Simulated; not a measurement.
# O6TaYBa2, a composed functional: a self-consistent calculation at fixed positions

Program: an electronic-structure code (development build), plane waves with its own PAW datasets. The cell matches entry 7117504 of the Crystallography Open Database, at 1.047 times its volume per atom.

## Input

Lengths are in Å, energies in eV and positions fractional. Keys for the starting density, mixing and convergence are left out.

```yaml
crystal:
  lattice:
    - [0.0, 5.975408, 0.0]
    - [5.975408, 0.0, 0.0]
    - [2.987704, 2.987704, -4.237746]
  atoms:
    - { symbol: O, position: [0.278, 0.242, 0.0] }
    - { symbol: O, position: [0.242, 0.722, 0.0] }
    - { symbol: O, position: [0.722, 0.758, 0.0] }
    - { symbol: O, position: [0.758, 0.278, 0.0] }
    - { symbol: Ta, position: [0.5, 0.5, 0.0] }
    - { symbol: O, position: [0.269, 0.269, 0.462] }
    - { symbol: O, position: [0.731, 0.731, 0.538] }
    - { symbol: "Y", position: [0.0, 0.0, 0.0] }
    - { symbol: Ba, position: [0.75, 0.25, 0.5] }
    - { symbol: Ba, position: [0.25, 0.75, 0.5] }
kpoints:
  mp_grid: { grid: [4, 4, 4], shift: [0.0, 0.0, 0.5] }
magnetization:
  spin_polarized: false
scf:
  occupations: { method: fermi_dirac, width: 0.0245 }
  lower_state_search: "off"
hamiltonian:
  pseudopotentials: { kind: paw }
  xc: { exchange: { rpw86: 0.81, b88: 0.19 }, correlation: vwn5 }
basis:
  ecutwfc: 420
```

## Result

- Free energy: -29638.0586 eV per cell, -2963.8059 eV per atom (its zero depends on the PAW datasets)
- Energy extrapolated to zero smearing: -29638.0586 eV per cell
- Valence electrons: 80
- k-points at the start of the run: 12
- Spin: not polarised

Electrons near each atom are the smooth valence density's integral over a sphere (radii in Å: O 0.95, Ta 1.40, Y 1.40, Ba 1.40). The spheres may overlap, only waves up to 11 Å⁻¹ are summed, and the values aren't ionic charges.

| Atom | Electrons |
|---|---|
| O 1 | 5.78 |
| O 2 | 5.78 |
| O 3 | 5.78 |
| O 4 | 5.78 |
| Ta 5 | 11.75 |
| O 6 | 5.79 |
| O 7 | 5.79 |
| Y 8 | 9.18 |
| Ba 9 | 7.37 |
| Ba 10 | 7.37 |

Long-wave Fourier components of the smooth valence density, as its integral over the cell times exp(-iG·r), in electrons:

| h k l | d, Å | Re | Im |
|---|---|---|---|
| 0 1 0 | 4.884 | -4.29 | 0.00 |
| 1 0 0 | 4.884 | -4.29 | 0.00 |
| 0 1 1 | 4.884 | -4.29 | 0.00 |
| 1 0 1 | 4.884 | -4.29 | 0.00 |
| 0 0 1 | 4.238 | 15.9 | 0.00 |
| 1 1 1 | 4.225 | 15.3 | 0.00 |
| 1 -1 0 | 4.225 | 15.3 | 0.00 |
| 1 1 0 | 2.992 | 9.43 | 0.00 |
| 1 -1 1 | 2.992 | 9.43 | 0.00 |
| 1 -1 -1 | 2.992 | 9.43 | 0.00 |
| 1 1 2 | 2.992 | 9.43 | 0.00 |
| 0 2 1 | 2.988 | 9.91 | 0.00 |
| 2 0 1 | 2.988 | 9.91 | 0.00 |
| 0 1 -1 | 2.554 | 0.99 | 0.00 |

This state isn't known to be the ground state.
